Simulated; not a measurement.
# NaOCN, PBE0: a self-consistent calculation at fixed positions

Program: an electronic-structure code (development build), plane waves with its own PAW datasets. The cell matches entry 1010310 of the Crystallography Open Database, at 1.022 times its volume per atom.

## Input

Lengths are in Å, energies in eV and positions fractional. Keys for the starting density, mixing and convergence are left out.

```yaml
crystal:
  lattice:
    - [1.183597, -3.401692, 0.0]
    - [0.0, 1.906757, -3.0556]
    - [4.296486, 3.401692, 0.0]
  atoms:
    - { symbol: Na, position: [0.5, 0.5, 0.5] }
    - { symbol: O, position: [0.92, 0.08, 0.76] }
    - { symbol: C, position: [0.995, 0.005, 0.985] }
    - { symbol: "N", position: [0.075, 0.925, 0.225] }
kpoints:
  mp_grid: { grid: [4, 4, 2], shift: [0, 0, 0] }
magnetization:
  spin_polarized: false
scf:
  occupations: { method: fermi_dirac }
hamiltonian:
  pseudopotentials: { kind: paw }
  xc: pbe0
basis:
  ecutwfc: 420
```

## Result

The hybrid ran on the mesh above. Its free energy and density were then corrected to a 6×6×4 mesh, by adding the change that a PBE run showed between the two meshes.

- Free energy: -2689.8565 eV per cell, -672.4641 eV per atom (its zero depends on the PAW datasets)
- Valence electrons: 24
- k-points at the start of the run: 14
- Spin: not polarised

Electrons near each atom are the smooth valence density's integral over a sphere (radii in Å: Na 1.40, O 0.95, C 1.06, N 1.02). The spheres may overlap, only waves up to 11 Å⁻¹ are summed, and the values aren't ionic charges.

| Atom | Electrons |
|---|---|
| Na 1 | 8.28 |
| O 2 | 6.17 |
| C 3 | 5.82 |
| N 4 | 5.30 |

Long-wave Fourier components of the smooth valence density, as its integral over the cell times exp(-iG·r), in electrons:

| h k l | d, Å | Re | Im |
|---|---|---|---|
| 0 0 1 | 5.070 | -3.74 | 1.14 |
| 0 1 0 | 3.056 | 2.55 | -0.64 |
| 1 0 0 | 3.056 | 2.55 | 0.64 |
| 1 -1 -1 | 3.056 | 2.55 | -0.64 |
| 1 0 -1 | 2.886 | 12.9 | -1.09 |
| 0 1 1 | 2.886 | 12.9 | 1.09 |
| 1 -1 0 | 2.886 | 12.9 | 1.09 |
| 0 0 2 | 2.535 | 1.06 | -0.28 |
| 0 1 -1 | 2.412 | 5.13 | -0.98 |
| 1 0 1 | 2.412 | 5.13 | 0.98 |
| 1 -1 -2 | 2.412 | 5.13 | -0.98 |
| 0 1 2 | 2.178 | -8.80 | 0.50 |
| 1 0 -2 | 2.178 | -8.80 | -0.50 |
| 1 -1 1 | 2.178 | -8.80 | 0.50 |

This state isn't known to be the ground state.
